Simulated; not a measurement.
# Os2Si2Nd, r2SCAN: a self-consistent calculation at fixed positions

Program: an electronic-structure code (development build), plane waves with its own PAW datasets. The cell is a known structure type with other elements put in, then strained and with its atoms displaced. It was generated, and needn't be a real material.

## Input

Lengths are in Å, energies in eV and positions fractional. Keys for the starting density, mixing and convergence are left out.

```yaml
crystal:
  lattice:
    - [0.052442, 4.222531, -0.024219]
    - [4.304501, 0.052442, 0.055416]
    - [2.11445, 2.165467, -4.670674]
  atoms:
    - { symbol: Os, position: [0.753204, 0.214967, 0.490611] }
    - { symbol: Os, position: [0.294007, 0.741726, 0.486123] }
    - { symbol: Si, position: [0.38775, 0.414114, 0.24123] }
    - { symbol: Si, position: [0.642085, 0.65658, 0.736599] }
    - { symbol: Nd, position: [0.96182, 0.058317, 0.983732] }
kpoints:
  mp_grid: { grid: [5, 5, 4], shift: [0.0, 0.0, 0.5] }
magnetization:
  spin_polarized: false
scf:
  occupations: { method: fermi_dirac }
  lower_state_search: standard
hamiltonian:
  pseudopotentials: { kind: paw }
  xc: r2scan
basis:
  ecutwfc: 500
```

## Result

- Free energy: -31418.6502 eV per cell, -6283.7300 eV per atom (its zero depends on the PAW datasets)
- Energy extrapolated to zero smearing: -31418.4791 eV per cell
- Valence electrons: 54
- k-points at the start of the run: 50
- Spin: not polarised

Electrons near each atom are the smooth valence density's integral over a sphere (radii in Å: Os 1.40, Si 1.40, Nd 1.40). The spheres may overlap, only waves up to 11 Å⁻¹ are summed, and the values aren't ionic charges.

| Atom | Electrons |
|---|---|
| Os 1 | 15.16 |
| Os 2 | 15.18 |
| Si 3 | 4.13 |
| Si 4 | 4.20 |
| Nd 5 | 11.60 |

Long-wave Fourier components of the smooth valence density, as its integral over the cell times exp(-iG·r), in electrons:

| h k l | d, Å | Re | Im |
|---|---|---|---|
| 0 0 1 | 4.685 | -15.4 | -0.84 |
| 0 1 0 | 3.950 | 7.30 | -2.27 |
| 0 1 1 | 3.871 | 4.17 | -2.22 |
| 1 0 1 | 3.866 | 7.98 | 2.78 |
| 1 0 0 | 3.831 | 2.79 | 2.73 |
| 1 1 1 | 3.051 | -9.35 | -1.93 |
| 1 -1 0 | 2.976 | -10.0 | 9.21 |
| 1 1 0 | 2.569 | 20.0 | -0.79 |
| 0 1 -1 | 2.560 | 3.93 | -2.70 |
| 1 1 2 | 2.545 | 19.6 | 2.43 |
| 1 -1 1 | 2.544 | 18.5 | 0.11 |
| 1 0 2 | 2.526 | 3.90 | 2.21 |
| 1 0 -1 | 2.496 | 7.71 | 0.10 |
| 0 1 2 | 2.496 | 6.44 | -0.67 |

This state isn't known to be the ground state.
